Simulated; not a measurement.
# Na5ReO6, a composed functional: a self-consistent calculation at fixed positions

Program: an electronic-structure code (development build), plane waves with its own PAW datasets. The cell is a slab in vacuum. It was generated, and needn't be a real material.

## Input

Lengths are in Å, energies in eV and positions fractional. Keys for the starting density, mixing and convergence are left out.

```yaml
crystal:
  lattice:
    - [5.137761, 0.0, 0.0]
    - [-2.073139, 4.707446, 0.0]
    - [0.0, 0.0, 13.141579]
  atoms:
    - { symbol: Na, position: [0.897011, 0.536147, 0.247605] }
    - { symbol: Na, position: [0.602589, 0.952113, 0.256471] }
    - { symbol: Na, position: [0.856588, 0.202382, 0.046639] }
    - { symbol: Na, position: [0.225812, 0.888507, 0.055443] }
    - { symbol: Na, position: [0.540689, 0.538939, 0.060241] }
    - { symbol: Re, position: [0.213878, 0.228546, 0.267213] }
    - { symbol: O, position: [0.976065, 0.232694, 0.350553] }
    - { symbol: O, position: [0.231128, 0.494389, 0.161978] }
    - { symbol: O, position: [0.50784, 0.226685, 0.163043] }
    - { symbol: O, position: [0.191639, 0.920234, 0.345434] }
    - { symbol: O, position: [0.974727, 0.986347, 0.174593] }
    - { symbol: O, position: [0.479578, 0.477614, 0.329346] }
kpoints:
  mp_grid: { grid: [4, 4, 1], shift: [0.0, 0.0, 0.0] }
magnetization:
  spin_polarized: false
scf:
  occupations: { method: fermi_dirac }
  lower_state_search: "off"
hamiltonian:
  pseudopotentials: { kind: paw }
  xc: { exchange: r2scan, correlation: pbesol }
basis:
  ecutwfc: 500
```

## Result

- Free energy: -21762.9643 eV per cell, -1813.5804 eV per atom (its zero depends on the PAW datasets)
- Energy extrapolated to zero smearing: -21762.8590 eV per cell
- Valence electrons: 96
- k-points at the start of the run: 10
- Spin: not polarised

Electrons near each atom are the smooth valence density's integral over a sphere (radii in Å: Na 1.40, Re 1.40, O 0.95). The spheres may overlap, only waves up to 11 Å⁻¹ are summed, and the values aren't ionic charges.

| Atom | Electrons |
|---|---|
| Na 1 | 8.75 |
| Na 2 | 8.76 |
| Na 3 | 8.40 |
| Na 4 | 8.45 |
| Na 5 | 8.70 |
| Re 6 | 16.24 |
| O 7 | 5.94 |
| O 8 | 5.81 |
| O 9 | 5.80 |
| O 10 | 5.68 |
| O 11 | 5.89 |
| O 12 | 5.92 |

Long-wave Fourier components of the smooth valence density, as its integral over the cell times exp(-iG·r), in electrons:

| h k l | d, Å | Re | Im |
|---|---|---|---|
| 0 0 1 | 13.142 | 21.9 | -71.2 |
| 0 0 2 | 6.571 | -25.5 | -12.0 |
| 0 1 0 | 4.707 | 2.78 | -16.2 |
| 1 0 0 | 4.702 | 3.44 | -10.5 |
| 0 1 1 | 4.432 | -13.7 | -2.07 |
| 0 1 -1 | 4.432 | 13.2 | 1.45 |
| 1 0 1 | 4.427 | -11.9 | -1.50 |
| 1 0 -1 | 4.427 | 6.16 | 5.04 |
| 0 0 3 | 4.380 | 14.6 | 3.09 |
| 1 -1 0 | 4.306 | 8.72 | 1.36 |
| 1 -1 1 | 4.092 | -1.01 | -8.85 |
| 1 -1 -1 | 4.092 | -3.11 | 7.90 |
| 0 1 2 | 3.827 | 0.65 | 9.17 |
| 0 1 -2 | 3.827 | -1.26 | 6.52 |

This state isn't known to be the ground state.
